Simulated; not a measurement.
# Tb4La2Ge4, r2SCAN: a self-consistent calculation at fixed positions

Program: an electronic-structure code (development build), plane waves with its own PAW datasets. The cell is a known structure type with other elements put in, at an estimated volume. It was generated, and needn't be a real material.

## Input

Lengths are in Å, energies in eV and positions fractional. Keys for the starting density, mixing and convergence are left out.

```yaml
crystal:
  lattice:
    - [7.465136, 0.0, 0.0]
    - [0.0, 7.465136, 0.0]
    - [0.0, 0.0, 4.283173]
  atoms:
    - { symbol: Tb, position: [0.17836, 0.67836, 0.5] }
    - { symbol: Tb, position: [0.32164, 0.17836, 0.5] }
    - { symbol: Tb, position: [0.82164, 0.32164, 0.5] }
    - { symbol: Tb, position: [0.67836, 0.82164, 0.5] }
    - { symbol: La, position: [0.0, 0.0, 0.0] }
    - { symbol: La, position: [0.5, 0.5, 0.0] }
    - { symbol: Ge, position: [0.37868, 0.87868, 0.0] }
    - { symbol: Ge, position: [0.12132, 0.37868, 0.0] }
    - { symbol: Ge, position: [0.62132, 0.12132, 0.0] }
    - { symbol: Ge, position: [0.87868, 0.62132, 0.0] }
kpoints:
  mp_grid: { grid: [3, 3, 4], shift: [0.5, 0.5, 0.0] }
magnetization:
  spin_polarized: false
scf:
  occupations: { method: gaussian, width: 0.0142 }
hamiltonian:
  pseudopotentials: { kind: paw }
  xc: r2scan
basis:
  ecutwfc: 500
```

## Result

- Free energy: -69552.7533 eV per cell, -6955.2753 eV per atom (its zero depends on the PAW datasets)
- Energy extrapolated to zero smearing: -69552.7522 eV per cell
- Valence electrons: 154
- k-points at the start of the run: 19 (the crystal's symmetry wasn't imposed)
- Spin: not polarised

Electrons near each atom are the smooth valence density's integral over a sphere (radii in Å: Tb 1.40, La 1.40, Ge 1.40). The spheres may overlap, only waves up to 11 Å⁻¹ are summed, and the values aren't ionic charges.

| Atom | Electrons |
|---|---|
| Tb 1 | 16.84 |
| Tb 2 | 16.84 |
| Tb 3 | 16.84 |
| Tb 4 | 16.84 |
| La 5 | 8.35 |
| La 6 | 8.35 |
| Ge 7 | 13.20 |
| Ge 8 | 13.20 |
| Ge 9 | 13.20 |
| Ge 10 | 13.20 |

Long-wave Fourier components of the smooth valence density, as its integral over the cell times exp(-iG·r), in electrons:

| h k l | d, Å | Re | Im |
|---|---|---|---|
| 1 1 0 | 5.279 | -22.2 | 0.00 |
| 1 -1 0 | 5.279 | -22.2 | 0.00 |
| 0 0 1 | 4.283 | 1.27 | 0.00 |
| 0 2 0 | 3.733 | -20.4 | 0.00 |
| 2 0 0 | 3.733 | -20.4 | 0.00 |
| 1 2 0 | 3.338 | -6.63 | 0.00 |
| 1 -2 0 | 3.338 | 6.63 | 0.00 |
| 2 1 0 | 3.338 | 6.63 | 0.00 |
| 2 -1 0 | 3.338 | -6.63 | 0.00 |
| 1 1 1 | 3.326 | -2.76 | 0.00 |
| 1 1 -1 | 3.326 | -2.76 | 0.00 |
| 1 -1 1 | 3.326 | -2.76 | 0.00 |
| 1 -1 -1 | 3.326 | -2.76 | 0.00 |
| 0 2 1 | 2.814 | 36.0 | 0.02 |

This state isn't known to be the ground state.
